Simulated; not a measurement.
# Se2Ti2, r2SCAN: a self-consistent calculation at fixed positions

Program: an electronic-structure code (development build), plane waves with its own PAW datasets. The cell is a known structure type with other elements put in, at an estimated volume. It was generated, and needn't be a real material.

## Input

Lengths are in Å, energies in eV and positions fractional. Keys for the starting density, mixing and convergence are left out.

```yaml
crystal:
  lattice:
    - [1.874806, 3.247257, 0.0]
    - [-1.874806, 3.247257, 0.0]
    - [0.0, 0.0, 6.134613]
  atoms:
    - { symbol: Se, position: [0.0, 0.0, 0.0] }
    - { symbol: Se, position: [0.0, 0.0, 0.5] }
    - { symbol: Ti, position: [0.3333, 0.3334, 0.25] }
    - { symbol: Ti, position: [0.6666, 0.6667, 0.75] }
kpoints:
  mp_grid: { grid: [6, 6, 3], shift: [0.0, 0.0, 0.5] }
magnetization:
  spin_polarized: false
scf:
  occupations: { method: gaussian, width: 0.1002 }
  lower_state_search: "off"
hamiltonian:
  pseudopotentials: { kind: paw }
  xc: r2scan
basis:
  ecutwfc: 500
```

## Result

- Free energy: -15968.3536 eV per cell, -3992.0884 eV per atom (its zero depends on the PAW datasets)
- Energy extrapolated to zero smearing: -15968.3401 eV per cell
- Valence electrons: 56
- k-points at the start of the run: 26
- Spin: not polarised

Electrons near each atom are the smooth valence density's integral over a sphere (radii in Å: Se 1.40, Ti 1.40). The spheres may overlap, only waves up to 11 Å⁻¹ are summed, and the values aren't ionic charges.

| Atom | Electrons |
|---|---|
| Se 1 | 15.39 |
| Se 2 | 15.39 |
| Ti 3 | 10.82 |
| Ti 4 | 10.82 |

Long-wave Fourier components of the smooth valence density, as its integral over the cell times exp(-iG·r), in electrons:

| h k l | d, Å | Re | Im |
|---|---|---|---|
| 0 1 0 | 3.247 | 15.2 | 0.00 |
| 1 0 0 | 3.247 | 15.2 | 0.00 |
| 1 1 0 | 3.247 | 15.2 | 0.00 |
| 0 0 2 | 3.067 | 7.27 | 0.00 |
| 0 1 1 | 2.870 | -12.1 | 0.00 |
| 0 1 -1 | 2.870 | 12.1 | 0.00 |
| 1 0 1 | 2.870 | -12.1 | 0.00 |
| 1 0 -1 | 2.870 | 12.1 | 0.00 |
| 1 1 1 | 2.870 | 12.1 | 0.00 |
| 1 1 -1 | 2.870 | -12.1 | 0.00 |
| 0 1 2 | 2.230 | 22.8 | 0.00 |
| 0 1 -2 | 2.230 | 22.8 | 0.00 |
| 1 0 2 | 2.230 | 22.8 | 0.00 |
| 1 0 -2 | 2.230 | 22.8 | 0.00 |

This state isn't known to be the ground state.
